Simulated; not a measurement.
# La4Sn2Zn9Mg, r2SCAN: a self-consistent calculation at fixed positions

Program: an electronic-structure code (development build), plane waves with its own PAW datasets. The cell is a crystal's, with a point defect. It was generated, and needn't be a real material.

## Input

Lengths are in Å, energies in eV and positions fractional. Keys for the starting density, mixing and convergence are left out.

```yaml
crystal:
  lattice:
    - [4.607191, -0.084995, -0.043343]
    - [2.460043, -8.582074, -0.053388]
    - [0.086996, -0.034585, -8.946633]
  atoms:
    - { symbol: La, position: [0.807156, 0.418368, 0.758286] }
    - { symbol: La, position: [0.229878, 0.600559, 0.237164] }
    - { symbol: La, position: [0.96226, 0.014624, 0.994338] }
    - { symbol: La, position: [0.014002, 0.999003, 0.492057] }
    - { symbol: Sn, position: [0.433835, 0.098195, 0.742206] }
    - { symbol: Sn, position: [0.536289, 0.884381, 0.222162] }
    - { symbol: Zn, position: [0.188807, 0.618584, 0.918134] }
    - { symbol: Zn, position: [0.862503, 0.372291, 0.378233] }
    - { symbol: Zn, position: [0.799332, 0.391963, 0.088527] }
    - { symbol: Zn, position: [0.24684, 0.623204, 0.609762] }
    - { symbol: Mg, position: [0.314684, 0.310873, 0.988244] }
    - { symbol: Zn, position: [0.663502, 0.723594, 0.4918] }
    - { symbol: Zn, position: [0.6522, 0.694826, 0.004545] }
    - { symbol: Zn, position: [0.389005, 0.322915, 0.547687] }
    - { symbol: Zn, position: [0.6392, 0.79256, 0.739553] }
    - { symbol: Zn, position: [0.380953, 0.198063, 0.248846] }
kpoints:
  mp_grid: { grid: [4, 2, 2], shift: [0.0, 0.5, 0.5] }
magnetization:
  spin_polarized: false
scf:
  occupations: { method: fermi_dirac }
  lower_state_search: "off"
hamiltonian:
  pseudopotentials: { kind: paw }
  xc: r2scan
basis:
  ecutwfc: 500
```

## Result

- Free energy: -68999.6786 eV per cell, -4312.4799 eV per atom (its zero depends on the PAW datasets)
- Energy extrapolated to zero smearing: -68999.5760 eV per cell
- Valence electrons: 190
- k-points at the start of the run: 8
- Spin: not polarised

Electrons near each atom are the smooth valence density's integral over a sphere (radii in Å: La 1.40, Sn 1.40, Zn 1.40, Mg 1.40). The spheres may overlap, only waves up to 11 Å⁻¹ are summed, and the values aren't ionic charges.

| Atom | Electrons |
|---|---|
| La 1 | 8.26 |
| La 2 | 8.22 |
| La 3 | 8.15 |
| La 4 | 8.12 |
| Sn 5 | 12.49 |
| Sn 6 | 12.48 |
| Zn 7 | 11.37 |
| Zn 8 | 11.19 |
| Zn 9 | 11.41 |
| Zn 10 | 11.28 |
| Mg 11 | 9.25 |
| Zn 12 | 11.36 |
| Zn 13 | 11.53 |
| Zn 14 | 11.29 |
| Zn 15 | 11.37 |
| Zn 16 | 11.20 |

Long-wave Fourier components of the smooth valence density, as its integral over the cell times exp(-iG·r), in electrons:

| h k l | d, Å | Re | Im |
|---|---|---|---|
| 0 0 1 | 8.945 | 3.39 | 2.16 |
| 0 1 0 | 8.535 | -17.8 | 4.76 |
| 0 1 1 | 6.197 | -13.3 | 0.28 |
| 0 1 -1 | 6.154 | 6.61 | 2.24 |
| 1 1 0 | 4.487 | -27.2 | -4.56 |
| 0 0 2 | 4.473 | 7.83 | -9.73 |
| 1 0 0 | 4.405 | -26.3 | 0.18 |
| 0 2 0 | 4.268 | -20.2 | 1.62 |
| 1 1 1 | 4.044 | -13.1 | -3.10 |
| 1 1 -1 | 3.978 | 9.59 | -1.85 |
| 1 0 1 | 3.978 | 7.97 | -1.19 |
| 0 1 2 | 3.973 | -17.4 | 4.33 |
| 0 1 -2 | 3.950 | -21.4 | 3.92 |
| 1 0 -1 | 3.926 | -1.06 | 5.62 |

This state isn't known to be the ground state.
